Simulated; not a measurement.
# Fe2B2Gd, PBE: a self-consistent calculation at fixed positions

Program: an electronic-structure code (development build), plane waves with its own PAW datasets. The cell is disordered. It was generated, and needn't be a real material.

## Input

Lengths are in Å, energies in eV and positions fractional. Keys for the starting density, mixing and convergence are left out.

```yaml
crystal:
  lattice:
    - [3.414676, 0.125395, 0.262387]
    - [0.728306, 4.953869, -0.565799]
    - [-0.223667, -0.274278, 3.926915]
  atoms:
    - { symbol: Fe, position: [0.791643, 0.030197, 0.927459] }
    - { symbol: Fe, position: [0.63455, 0.487835, 0.877831] }
    - { symbol: B, position: [0.195828, 0.320778, 0.093572] }
    - { symbol: B, position: [0.931256, 0.556342, 0.455033] }
    - { symbol: Gd, position: [0.323899, 0.90686, 0.397709] }
kpoints:
  mp_grid: { grid: [5, 4, 5], shift: [0.5, 0.0, 0.0] }
magnetization:
  spin_polarized: false
scf:
  occupations: { method: fermi_dirac }
  lower_state_search: "off"
hamiltonian:
  pseudopotentials: { kind: paw }
  xc: pbe
basis:
  ecutwfc: 420
```

## Result

- Free energy: -18595.8077 eV per cell, -3719.1615 eV per atom (its zero depends on the PAW datasets)
- Energy extrapolated to zero smearing: -18595.4377 eV per cell
- Valence electrons: 56
- k-points at the start of the run: 51
- Spin: not polarised

Electrons near each atom are the smooth valence density's integral over a sphere (radii in Å: Fe 1.40, B 1.15, Gd 1.40). The spheres may overlap, only waves up to 11 Å⁻¹ are summed, and the values aren't ionic charges.

| Atom | Electrons |
|---|---|
| Fe 1 | 15.90 |
| Fe 2 | 15.92 |
| B 3 | 2.89 |
| B 4 | 2.75 |
| Gd 5 | 16.24 |

Long-wave Fourier components of the smooth valence density, as its integral over the cell times exp(-iG·r), in electrons:

| h k l | d, Å | Re | Im |
|---|---|---|---|
| 0 1 0 | 4.870 | 8.64 | 2.95 |
| 0 0 1 | 3.867 | 10.5 | 5.48 |
| 1 0 0 | 3.372 | -8.10 | 9.71 |
| 0 1 -1 | 3.363 | -9.65 | -1.51 |
| 1 1 0 | 3.037 | 11.8 | -8.19 |
| 0 1 1 | 2.777 | 0.21 | -15.3 |
| 1 0 1 | 2.608 | -15.2 | 18.4 |
| 1 -1 0 | 2.567 | -0.86 | -2.41 |
| 1 1 -1 | 2.480 | 12.7 | 3.08 |
| 1 0 -1 | 2.479 | 14.7 | 20.8 |
| 0 2 0 | 2.435 | 22.5 | 5.80 |
| 1 1 1 | 2.306 | 4.10 | 16.0 |
| 1 -1 1 | 2.293 | 10.0 | 15.4 |
| 0 2 -1 | 2.269 | 6.15 | -15.5 |

This state isn't known to be the ground state.
